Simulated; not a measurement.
# Se7P2Hg2, PBE: a self-consistent calculation at fixed positions

Program: an electronic-structure code (development build), plane waves with its own PAW datasets. The cell is a known structure type with other elements put in, then strained and with its atoms displaced. It was generated, and needn't be a real material.

## Input

Lengths are in Å, energies in eV and positions fractional. Keys for the starting density, mixing and convergence are left out.

```yaml
crystal:
  lattice:
    - [0.088129, 6.227644, 0.030851]
    - [5.869374, -3.031493, 0.052928]
    - [2.012555, -0.012406, -8.087398]
  atoms:
    - { symbol: Se, position: [0.782604, 0.039939, 0.770443] }
    - { symbol: Se, position: [0.736203, 0.95674, 0.230716] }
    - { symbol: Se, position: [0.628316, 0.508974, 0.629328] }
    - { symbol: Se, position: [0.085826, 0.476971, 0.349061] }
    - { symbol: P, position: [0.934577, 0.827734, 0.703369] }
    - { symbol: P, position: [0.092042, 0.180018, 0.292308] }
    - { symbol: Hg, position: [0.219192, 0.428647, 0.806563] }
    - { symbol: Hg, position: [0.775807, 0.575097, 0.209841] }
    - { symbol: Se, position: [0.112924, 0.761145, 0.894327] }
    - { symbol: Se, position: [0.370257, 0.252367, 0.108995] }
    - { symbol: Se, position: [0.226719, 0.015212, 0.487704] }
kpoints:
  mp_grid: { grid: [3, 3, 3], shift: [0.5, 0.5, 0.5] }
magnetization:
  spin_polarized: false
scf:
  occupations: { method: fermi_dirac }
  lower_state_search: "off"
hamiltonian:
  pseudopotentials: { kind: paw }
  xc: pbe
basis:
  ecutwfc: 420
```

## Result

- Free energy: -67421.9525 eV per cell, -6129.2684 eV per atom (its zero depends on the PAW datasets)
- Energy extrapolated to zero smearing: -67421.9514 eV per cell
- Valence electrons: 162
- k-points at the start of the run: 14
- Spin: not polarised

Electrons near each atom are the smooth valence density's integral over a sphere (radii in Å: Se 1.40, P 1.39, Hg 1.40). The spheres may overlap, only waves up to 11 Å⁻¹ are summed, and the values aren't ionic charges.

| Atom | Electrons |
|---|---|
| Se 1 | 15.03 |
| Se 2 | 15.05 |
| Se 3 | 14.92 |
| Se 4 | 15.18 |
| P 5 | 5.27 |
| P 6 | 5.44 |
| Hg 7 | 18.44 |
| Hg 8 | 18.55 |
| Se 9 | 15.23 |
| Se 10 | 15.13 |
| Se 11 | 15.22 |

Long-wave Fourier components of the smooth valence density, as its integral over the cell times exp(-iG·r), in electrons:

| h k l | d, Å | Re | Im |
|---|---|---|---|
| 0 0 1 | 8.110 | 1.87 | -3.27 |
| 0 1 0 | 5.753 | -13.6 | -2.06 |
| 1 0 0 | 5.545 | 19.4 | -2.84 |
| 1 -1 0 | 5.409 | 21.8 | -7.07 |
| 0 1 1 | 5.304 | -6.22 | 2.67 |
| 1 0 1 | 4.813 | 12.4 | -1.80 |
| 1 -1 -1 | 4.764 | 11.9 | 3.91 |
| 1 0 -1 | 4.373 | -13.7 | -2.35 |
| 1 -1 1 | 4.276 | -13.4 | 3.56 |
| 0 1 -1 | 4.253 | 1.63 | 0.21 |
| 0 0 2 | 4.055 | -40.6 | 3.85 |
| 0 1 2 | 3.745 | 2.89 | 0.15 |
| 1 0 2 | 3.446 | 22.4 | -1.46 |
| 1 -1 -2 | 3.443 | 22.9 | -5.47 |

This state isn't known to be the ground state.
